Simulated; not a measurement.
# CdPr2, PBE: a self-consistent calculation at fixed positions

Program: an electronic-structure code (development build), plane waves with its own PAW datasets. The cell is a known structure type with other elements put in, then strained and with its atoms displaced. It was generated, and needn't be a real material.

## Input

Lengths are in Å, energies in eV and positions fractional. Keys for the starting density, mixing and convergence are left out.

```yaml
crystal:
  lattice:
    - [0.043004, 3.903153, -0.023097]
    - [3.989853, 0.043004, -0.010973]
    - [2.035949, 2.014169, -7.231775]
  atoms:
    - { symbol: Cd, position: [0.005818, 0.995819, 0.010422] }
    - { symbol: Pr, position: [0.365706, 0.366813, 0.263517], spin: 2, spin_axis: [1.0, 0.0, 0.0] }
    - { symbol: Pr, position: [0.60081, 0.623016, 0.751335], spin: 2, spin_axis: [-0.5, 0.86602, 0.0] }
kpoints:
  mp_grid: { grid: [5, 5, 3], shift: [0.5, 0.0, 0.5] }
magnetization:
  noncollinear: true
  spin_orbit: false
scf:
  occupations: { method: fermi_dirac }
hamiltonian:
  pseudopotentials: { kind: paw }
  xc: pbe
basis:
  ecutwfc: 420
```

## Result

- Free energy: -22123.6774 eV per cell, -7374.5591 eV per atom (its zero depends on the PAW datasets)
- Energy extrapolated to zero smearing: -22123.4679 eV per cell
- Valence electrons: 46
- k-points at the start of the run: 38
- Spin: spinor wavefunctions
- Total spin moment of the cell: about (0.0, 0.0, 0.0) μB

Electrons near each atom are the smooth valence density's integral over a sphere (radii in Å: Cd 1.40, Pr 1.40). The spheres may overlap, only waves up to 11 Å⁻¹ are summed, and the values aren't ionic charges. The spin moments are the program's own, under a smooth weight round each atom that overlaps its neighbours', so an atom can show some of a neighbour's spin and they needn't add up to the total.

| Atom | Electrons | Spin moment (x, y, z), μB |
|---|---|---|
| Cd 1 | 18.81 | 0.00, 0.00, 0.00 |
| Pr 2 | 10.40 | 1.91, -1.10, 0.00 |
| Pr 3 | 10.39 | -1.91, 1.11, 0.00 |

Long-wave Fourier components of the smooth valence density, as its integral over the cell times exp(-iG·r), in electrons:

| h k l | d, Å | Re | Im |
|---|---|---|---|
| 0 0 1 | 7.214 | 17.7 | -1.18 |
| 0 1 1 | 3.850 | 5.15 | -0.46 |
| 0 1 0 | 3.840 | 5.17 | 0.08 |
| 1 0 1 | 3.778 | 5.88 | -2.13 |
| 1 0 0 | 3.756 | 4.62 | -1.70 |
| 0 0 2 | 3.607 | 0.91 | -0.66 |
| 0 1 2 | 3.078 | 22.2 | -1.96 |
| 0 1 -1 | 3.062 | 22.1 | 1.93 |
| 1 0 2 | 3.047 | 22.4 | -2.17 |
| 1 0 -1 | 3.013 | 21.3 | 1.58 |
| 1 1 1 | 2.820 | 23.1 | -0.04 |
| 1 -1 0 | 2.760 | 22.6 | -0.06 |
| 1 1 2 | 2.638 | 11.0 | -1.76 |
| 1 1 0 | 2.616 | 12.2 | -0.10 |

A later search on this cell and these settings reached a state 10 meV per atom lower, so the state above isn't the ground state. An open f shell has many self-consistent states, and a run often ends in a higher one.
